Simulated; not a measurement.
# S8Mo6Yb, a composed functional: a self-consistent calculation at fixed positions

Program: an electronic-structure code (development build), plane waves with its own PAW datasets. The cell is a slab in vacuum. It was generated, and needn't be a real material.

## Input

Lengths are in Å, energies in eV and positions fractional. Keys for the starting density, mixing and convergence are left out.

```yaml
crystal:
  lattice:
    - [6.493675, 0.0, 0.0]
    - [0.074432, -6.488579, 0.0]
    - [0.0, 0.0, 22.55525163]
  atoms:
    - { symbol: S, position: [0.227229, 0.247458, 0.5150503] }
    - { symbol: S, position: [0.758967, 0.741779, 0.37955326] }
    - { symbol: S, position: [0.385541, 0.777088, 0.48205647] }
    - { symbol: S, position: [0.740286, 0.165446, 0.55671299] }
    - { symbol: S, position: [0.112917, 0.378988, 0.37685237] }
    - { symbol: S, position: [0.626428, 0.274707, 0.4144495] }
    - { symbol: S, position: [0.264781, 0.87829, 0.62314763] }
    - { symbol: S, position: [0.8645, 0.618628, 0.52404831] }
    - { symbol: Mo, position: [0.21926, 0.560478, 0.56282657] }
    - { symbol: Mo, position: [0.527681, 0.410826, 0.51017474] }
    - { symbol: Mo, position: [0.411915, 0.26459, 0.60989714] }
    - { symbol: Mo, position: [0.771685, 0.445752, 0.61165123] }
    - { symbol: Mo, position: [0.461933, 0.592253, 0.38700239] }
    - { symbol: Mo, position: [0.598918, 0.797948, 0.57758937] }
    - { symbol: Yb, position: [0.998152, 0.023313, 0.44513321] }
kpoints:
  mp_grid: { grid: [3, 3, 1], shift: [0.0, 0.5, 0.0] }
magnetization:
  spin_polarized: false
scf:
  occupations: { method: fermi_dirac }
  lower_state_search: "off"
hamiltonian:
  pseudopotentials: { kind: paw }
  xc:
    exchange: { pbe: { weight: 1.0, kappa: 0.891, mu: 0.2505 } }
    correlation: lda
efield:
  axis: 3
  dipole_correction: true
  amplitude: -0.291
basis:
  ecutwfc: 420
```

## Result

- Free energy: -51475.9804 eV per cell, -3431.7320 eV per atom (its zero depends on the PAW datasets)
- Energy extrapolated to zero smearing: -51475.7395 eV per cell
- Valence electrons: 156
- k-points at the start of the run: 5
- Spin: not polarised

Electrons near each atom are the smooth valence density's integral over a sphere (radii in Å: S 1.32, Mo 1.40, Yb 1.40). The spheres may overlap, only waves up to 11 Å⁻¹ are summed, and the values aren't ionic charges.

| Atom | Electrons |
|---|---|
| S 1 | 5.78 |
| S 2 | 5.40 |
| S 3 | 5.46 |
| S 4 | 5.76 |
| S 5 | 5.14 |
| S 6 | 5.39 |
| S 7 | 5.37 |
| S 8 | 5.64 |
| Mo 9 | 12.94 |
| Mo 10 | 13.17 |
| Mo 11 | 12.77 |
| Mo 12 | 12.90 |
| Mo 13 | 12.57 |
| Mo 14 | 12.65 |
| Yb 15 | 21.97 |

Long-wave Fourier components of the smooth valence density, as the integral over the cell of the density times exp(-iG·r), in electrons:

| h k l | d, Å | Re | Im |
|---|---|---|---|
| 0 0 1 | 22.555 | -134 | 9.19 |
| 0 0 2 | 11.278 | 78.6 | -15.2 |
| 0 0 3 | 7.518 | -17.2 | 16.1 |
| 1 0 0 | 6.493 | -18.1 | 1.03 |
| 0 1 0 | 6.489 | -20.6 | -4.12 |
| 1 0 1 | 6.240 | 14.1 | -10.8 |
| 1 0 -1 | 6.240 | 13.8 | 9.57 |
| 0 1 1 | 6.236 | 20.2 | -2.11 |
| 0 1 -1 | 6.236 | 11.2 | 9.91 |
| 0 0 4 | 5.639 | -25.4 | -12.0 |
| 1 0 2 | 5.627 | -3.84 | 17.3 |
| 1 0 -2 | 5.627 | -3.89 | -18.5 |
| 0 1 2 | 5.624 | -9.49 | 9.98 |
| 0 1 -2 | 5.624 | 1.33 | -16.6 |

This state isn't known to be the ground state.
